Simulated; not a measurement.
# O8Nb2Ni2, PBE +U: a self-consistent calculation at fixed positions

Program: an electronic-structure code (development build), plane waves with its own PAW datasets. The cell is a known structure type with other elements put in, at an estimated volume. It was generated, and needn't be a real material.

## Input

Lengths are in Å, energies in eV and positions fractional. Keys for the starting density, mixing and convergence are left out.

```yaml
crystal:
  lattice:
    - [0.0, 3.69177669, 0.0]
    - [6.16253443, -1.84588885, 0.0]
    - [1.97928388, 0.0, -6.12798302]
  atoms:
    - { symbol: O, position: [0.11344, 0.27468, 0.4853] }
    - { symbol: O, position: [0.83876, 0.72532, 0.5147] }
    - { symbol: O, position: [0.25313, 0.51886, 0.8539] }
    - { symbol: O, position: [0.73427, 0.48114, 0.1461] }
    - { symbol: Nb, position: [0.10317, 0.20634, 0.76946] }
    - { symbol: Nb, position: [0.89683, 0.79366, 0.23054] }
    - { symbol: O, position: [0.37116, 0.72492, 0.201] }
    - { symbol: O, position: [0.64624, 0.27508, 0.799] }
    - { symbol: O, position: [0.08013, 0.10966, 0.1391] }
    - { symbol: O, position: [0.97047, 0.89034, 0.8609] }
    - { symbol: Ni, position: [0.20479, 0.39422, 0.18645] }
    - { symbol: Ni, position: [0.81057, 0.60578, 0.81355] }
kpoints:
  mp_grid: { grid: [5, 3, 3], shift: [0.5, 0.0, 0.5] }
magnetization:
  spin_polarized: true
scf:
  occupations: { method: fermi_dirac, width: 0.1497 }
hamiltonian:
  pseudopotentials: { kind: paw }
  xc: pbe
  hubbard:
    projectors: all-electron-ortho-atomic
    sites:
      - { species: Nb, l: d, u_eff: 3.26 }
      - { species: Ni, l: d, u_eff: 4.04 }
basis:
  ecutwfc: 420
```

## Result

- Free energy: -25314.5292 eV per cell, -2109.5441 eV per atom (its zero depends on the PAW datasets)
- Energy extrapolated to zero smearing: -25314.4187 eV per cell
- Valence electrons: 110
- k-points at the start of the run: 23
- Spin: collinear
- Total spin moment of the cell: about 2.0 μB

Electrons near each atom are the smooth valence density's integral over a sphere (radii in Å: O 0.95, Nb 1.40, Ni 1.38). The spheres may overlap, only waves up to 11 Å⁻¹ are summed, and the values aren't ionic charges. The spin moments are the program's own, from other spheres that don't overlap.

| Atom | Electrons | Spin moment, μB |
|---|---|---|
| O 1 | 5.83 | -0.02 |
| O 2 | 5.83 | -0.02 |
| O 3 | 5.70 | -0.12 |
| O 4 | 5.70 | -0.12 |
| Nb 5 | 12.60 | 0.02 |
| Nb 6 | 12.60 | 0.02 |
| O 7 | 5.87 | -0.02 |
| O 8 | 5.87 | -0.02 |
| O 9 | 5.81 | -0.02 |
| O 10 | 5.81 | -0.02 |
| Ni 11 | 18.51 | 1.11 |
| Ni 12 | 18.51 | 1.11 |

Long-wave Fourier components of the smooth valence density, as its integral over the cell times exp(-iG·r), in electrons:

| h k l | d, Å | Re | Im |
|---|---|---|---|
| 0 0 1 | 6.128 | 21.6 | 0.00 |
| 0 1 0 | 5.864 | -26.0 | 0.00 |
| 0 1 1 | 5.090 | -5.52 | 0.00 |
| 0 1 -1 | 3.706 | -9.77 | 0.00 |
| 1 0 0 | 3.521 | 30.0 | -0.63 |
| 1 -1 0 | 3.521 | 30.0 | -0.63 |
| 1 -1 -1 | 3.183 | -15.7 | 0.24 |
| 1 0 1 | 3.183 | -15.7 | 0.24 |
| 0 1 2 | 3.141 | 3.47 | 0.00 |
| 0 0 2 | 3.064 | -34.3 | 0.00 |
| 0 2 1 | 3.033 | 36.9 | 0.00 |
| 1 0 -1 | 2.938 | 19.8 | -3.83 |
| 1 -1 1 | 2.938 | 19.8 | -3.83 |
| 0 2 0 | 2.932 | -11.4 | 0.00 |

This state isn't known to be the ground state.
